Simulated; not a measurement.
# F6CdPd, PBE with spin-orbit coupling: a self-consistent calculation at fixed positions

Program: an electronic-structure code (development build), plane waves with its own PAW datasets. The cell is strained, with displaced atoms. It was generated, and needn't be a real material.

## Input

Lengths are in Å, energies in eV and positions fractional. Keys for the starting density, mixing and convergence are left out.

```yaml
crystal:
  lattice:
    - [5.107951, 0.138435, 0.186441]
    - [-2.434087, 4.270436, -0.113402]
    - [-2.33797, 1.35533, 4.545009]
  atoms:
    - { symbol: F, position: [0.245207, 0.084852, 0.743857] }
    - { symbol: F, position: [0.885856, 0.427587, 0.738263] }
    - { symbol: F, position: [0.514671, 0.749489, 0.72473] }
    - { symbol: F, position: [0.759482, 0.939903, 0.261179] }
    - { symbol: F, position: [0.101588, 0.601534, 0.227093] }
    - { symbol: F, position: [0.435268, 0.265983, 0.250223] }
    - { symbol: Cd, position: [0.492089, 0.461095, 0.516045] }
    - { symbol: Pd, position: [0.010161, 0.990288, 0.017207], spin: 1, spin_axis: [-0.44215, 0.25632, 0.85954] }
kpoints:
  mp_grid: { grid: [4, 4, 4], shift: [0.5, 0.0, 0.5] }
magnetization:
  noncollinear: true
  spin_orbit: true
scf:
  occupations: { method: fermi_dirac }
hamiltonian:
  pseudopotentials: { kind: paw_fr }
  xc: pbe
basis:
  ecutwfc: 420
```

## Result

- Free energy: -20075.2455 eV per cell, -2509.4057 eV per atom (its zero depends on the PAW datasets)
- Energy extrapolated to zero smearing: -20075.2107 eV per cell
- Valence electrons: 80
- k-points at the start of the run: 64
- Spin: spinor wavefunctions, with every site's spin moment under 0.01 μB

Electrons near each atom are the smooth valence density's integral over a sphere (radii in Å: F 0.96, Cd 1.40, Pd 1.40). The spheres may overlap, only waves up to 11 Å⁻¹ are summed, and the values aren't ionic charges.

| Atom | Electrons |
|---|---|
| F 1 | 6.73 |
| F 2 | 6.68 |
| F 3 | 6.60 |
| F 4 | 6.62 |
| F 5 | 6.67 |
| F 6 | 6.70 |
| Cd 7 | 19.52 |
| Pd 8 | 17.08 |

Long-wave Fourier components of the smooth valence density, as its integral over the cell times exp(-iG·r), in electrons:

| h k l | d, Å | Re | Im |
|---|---|---|---|
| 0 0 1 | 4.635 | -3.27 | 0.13 |
| 1 0 0 | 4.358 | -3.71 | -3.18 |
| 0 1 0 | 4.153 | -1.68 | -2.81 |
| 1 -1 -1 | 4.020 | -3.73 | 1.77 |
| 1 -1 0 | 3.768 | 25.2 | -4.99 |
| 1 0 -1 | 3.679 | 27.4 | 2.56 |
| 0 1 1 | 3.658 | 26.3 | 0.80 |
| 1 0 1 | 2.834 | 26.1 | -4.19 |
| 0 1 -1 | 2.728 | 21.8 | 6.17 |
| 1 -1 -2 | 2.614 | 23.7 | -0.39 |
| 1 1 0 | 2.575 | 12.3 | 3.76 |
| 2 -1 -1 | 2.546 | 2.24 | -4.28 |
| 1 -2 -1 | 2.456 | 7.12 | -6.60 |
| 1 -1 1 | 2.411 | -1.71 | -0.84 |

This state isn't known to be the ground state.
